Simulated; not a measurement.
# In2LiRu, a composed functional: a self-consistent calculation at fixed positions

Program: an electronic-structure code (development build), plane waves with its own PAW datasets. The cell is strained, with displaced atoms. It was generated, and needn't be a real material.

## Input

Lengths are in Å, energies in eV and positions fractional. Keys for the starting density, mixing and convergence are left out.

```yaml
crystal:
  lattice:
    - [0.051776, 3.155495, 3.185459]
    - [3.176523, 0.019576, 3.217659]
    - [3.158763, 3.169935, 0.037337]
  atoms:
    - { symbol: In, position: [0.184204, 0.282417, 0.285406] }
    - { symbol: In, position: [0.751327, 0.808727, 0.729547] }
    - { symbol: Li, position: [0.036504, 0.99643, 0.035144] }
    - { symbol: Ru, position: [0.526884, 0.578453, 0.450945], spin: 2.0 }
kpoints:
  mp_grid: { grid: [3, 3, 3], shift: [0, 0, 0] }
magnetization:
  spin_polarized: true
scf:
  occupations: { method: fermi_dirac, width: 0.073 }
hamiltonian:
  pseudopotentials: { kind: paw }
  xc:
    exchange: hjs_pbesol
    correlation: pbesol
    exx: { coeff: 0.342, omega: 0.294 }
basis:
  ecutwfc: 420
```

## Result

The hybrid ran on the mesh above. Its free energy and density were then corrected to a 5×5×5 mesh, by adding the change that a PBEsol run showed between the two meshes.

- Free energy: -17160.9300 eV per cell, -4290.2325 eV per atom (its zero depends on the PAW datasets)
- Valence electrons: 45
- k-points at the start of the run: 14
- Spin: collinear
- Total spin moment of the cell: about 0.1 μB

Electrons near each atom are the smooth valence density's integral over a sphere (radii in Å: In 1.40, Li 1.40, Ru 1.40). The spheres may overlap, only waves up to 11 Å⁻¹ are summed, and the values aren't ionic charges. The spin moments are the program's own, from other spheres that don't overlap.

| Atom | Electrons | Spin moment, μB |
|---|---|---|
| In 1 | 11.82 | 0.00 |
| In 2 | 11.72 | 0.00 |
| Li 3 | 3.13 | 0.00 |
| Ru 4 | 15.46 | 0.06 |

Long-wave Fourier components of the smooth valence density, as its integral over the cell times exp(-iG·r), in electrons:

| h k l | d, Å | Re | Im |
|---|---|---|---|
| 1 1 1 | 3.689 | -10.9 | 3.38 |
| 0 1 0 | 3.659 | -6.54 | 5.10 |
| 0 0 1 | 3.632 | -11.8 | -3.83 |
| 1 0 0 | 3.610 | -5.54 | 2.22 |
| 1 1 0 | 3.182 | -5.19 | -5.49 |
| 1 0 1 | 3.153 | -3.76 | -1.89 |
| 0 1 1 | 3.141 | -2.92 | 2.90 |
| 1 2 1 | 2.260 | 16.1 | -10.3 |
| 2 1 1 | 2.241 | 17.6 | -3.63 |
| 0 1 -1 | 2.238 | 16.7 | -7.06 |
| 1 1 2 | 2.237 | 19.0 | -3.21 |
| 1 -1 0 | 2.213 | 17.4 | 6.79 |
| 1 0 -1 | 2.211 | 17.3 | -0.60 |
| 2 2 1 | 1.929 | 1.88 | 2.98 |

This state isn't known to be the ground state.
